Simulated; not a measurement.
# In2Ge4Si2Cd, r2SCAN: a self-consistent calculation at fixed positions

Program: an electronic-structure code (development build), plane waves with its own PAW datasets. The cell is a known structure type with other elements put in, at an estimated volume. It was generated, and needn't be a real material.

## Input

Lengths are in Å, energies in eV and positions fractional. Keys for the starting density, mixing and convergence are left out.

```yaml
crystal:
  lattice:
    - [4.112858, 0.0, 0.0]
    - [2.056429, -10.448991, 0.0]
    - [0.0, 0.0, -4.335255]
  atoms:
    - { symbol: In, position: [0.16537, 0.66926, 0.0] }
    - { symbol: In, position: [0.83463, 0.33074, 0.0] }
    - { symbol: Ge, position: [0.05651, 0.88698, 0.5] }
    - { symbol: Ge, position: [0.94349, 0.11302, 0.5] }
    - { symbol: Ge, position: [0.4433, 0.1134, 0.0] }
    - { symbol: Ge, position: [0.5567, 0.8866, 0.0] }
    - { symbol: Si, position: [0.28647, 0.42706, 0.5] }
    - { symbol: Si, position: [0.71353, 0.57294, 0.5] }
    - { symbol: Cd, position: [0.0, 0.0, 0.0] }
kpoints:
  mp_grid: { grid: [5, 2, 4], shift: [0.5, 0.0, 0.5] }
magnetization:
  spin_polarized: false
scf:
  occupations: { method: gaussian, width: 0.019 }
  lower_state_search: "off"
hamiltonian:
  pseudopotentials: { kind: paw }
  xc: r2scan
basis:
  ecutwfc: 500
```

## Result

- Free energy: -37972.3102 eV per cell, -4219.1456 eV per atom (its zero depends on the PAW datasets)
- Energy extrapolated to zero smearing: -37972.3102 eV per cell
- Valence electrons: 110
- k-points at the start of the run: 12
- Spin: not polarised

Electrons near each atom are the smooth valence density's integral over a sphere (radii in Å: In 1.40, Ge 1.40, Si 1.40, Cd 1.40). The spheres may overlap, only waves up to 11 Å⁻¹ are summed, and the values aren't ionic charges.

| Atom | Electrons |
|---|---|
| In 1 | 11.32 |
| In 2 | 11.32 |
| Ge 3 | 13.14 |
| Ge 4 | 13.14 |
| Ge 5 | 13.27 |
| Ge 6 | 13.27 |
| Si 7 | 2.98 |
| Si 8 | 2.98 |
| Cd 9 | 19.77 |

Long-wave Fourier components of the smooth valence density, as its integral over the cell times exp(-iG·r), in electrons:

| h k l | d, Å | Re | Im |
|---|---|---|---|
| 0 1 0 | 10.449 | 41.7 | 0.00 |
| 0 2 0 | 5.224 | 16.3 | 0.00 |
| 0 0 1 | 4.335 | 31.3 | 0.00 |
| 1 0 0 | 4.035 | 24.2 | 0.00 |
| 1 1 0 | 4.035 | 24.2 | 0.00 |
| 0 1 1 | 4.004 | 10.1 | 0.00 |
| 0 1 -1 | 4.004 | 10.1 | 0.00 |
| 1 2 0 | 3.542 | -0.27 | 0.00 |
| 1 -1 0 | 3.542 | -0.28 | 0.00 |
| 0 3 0 | 3.483 | 8.65 | 0.00 |
| 0 2 1 | 3.336 | 3.96 | 0.00 |
| 0 2 -1 | 3.336 | 3.96 | 0.00 |
| 1 0 1 | 2.954 | -14.7 | 0.00 |
| 1 0 -1 | 2.954 | -14.7 | 0.00 |

This state isn't known to be the ground state.
